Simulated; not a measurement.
# Lu2Ru4, r2SCAN: a self-consistent calculation at fixed positions

Program: an electronic-structure code (development build), plane waves with its own PAW datasets. The cell is a known structure type with other elements put in, at an estimated volume. It was generated, and needn't be a real material.

## Input

Lengths are in Å, energies in eV and positions fractional. Keys for the starting density, mixing and convergence are left out.

```yaml
crystal:
  lattice:
    - [0.0, 3.693513, 3.693513]
    - [3.693513, 0.0, 3.693513]
    - [3.693513, 3.693513, 0.0]
  atoms:
    - { symbol: Lu, position: [0.0, 0.0, 0.0] }
    - { symbol: Lu, position: [0.25, 0.25, 0.25] }
    - { symbol: Ru, position: [0.625, 0.625, 0.625] }
    - { symbol: Ru, position: [0.125, 0.625, 0.625] }
    - { symbol: Ru, position: [0.625, 0.625, 0.125] }
    - { symbol: Ru, position: [0.625, 0.125, 0.625] }
kpoints:
  mp_grid: { grid: [4, 4, 4], shift: [0.0, 0.0, 0.0] }
magnetization:
  spin_polarized: false
scf:
  occupations: { method: fermi_dirac }
  lower_state_search: "off"
hamiltonian:
  pseudopotentials: { kind: paw }
  xc: r2scan
basis:
  ecutwfc: 500
```

## Result

- Free energy: -53052.4014 eV per cell, -8842.0669 eV per atom (its zero depends on the PAW datasets)
- Energy extrapolated to zero smearing: -53052.2863 eV per cell
- Valence electrons: 114
- k-points at the start of the run: 8
- Spin: not polarised

Electrons near each atom are the smooth valence density's integral over a sphere (radii in Å: Lu 1.40, Ru 1.40). The spheres may overlap, only waves up to 11 Å⁻¹ are summed, and the values aren't ionic charges.

| Atom | Electrons |
|---|---|
| Lu 1 | 23.00 |
| Lu 2 | 23.00 |
| Ru 3 | 15.40 |
| Ru 4 | 15.40 |
| Ru 5 | 15.40 |
| Ru 6 | 15.40 |

Long-wave Fourier components of the smooth valence density, as the integral over the cell of the density times exp(-iG·r), in electrons:

| h k l | d, Å | Re | Im |
|---|---|---|---|
| 1 1 1 | 4.265 | 2.88 | 2.88 |
| 0 0 1 | 4.265 | 2.88 | -2.88 |
| 0 1 0 | 4.265 | 2.88 | -2.88 |
| 1 0 0 | 4.265 | 2.88 | -2.88 |
| 1 2 1 | 2.612 | 31.3 | 0.00 |
| 2 1 1 | 2.612 | 31.3 | 0.00 |
| 1 1 2 | 2.612 | 31.3 | 0.00 |
| 1 -1 0 | 2.612 | 31.3 | 0.00 |
| 0 1 -1 | 2.612 | 31.3 | 0.00 |
| 1 0 -1 | 2.612 | 31.3 | 0.00 |
| 0 2 1 | 2.227 | 23.6 | 23.6 |
| 1 2 2 | 2.227 | 23.6 | -23.6 |
| 2 0 1 | 2.227 | 23.6 | 23.6 |
| 2 1 2 | 2.227 | 23.6 | -23.6 |

This state isn't known to be the ground state.
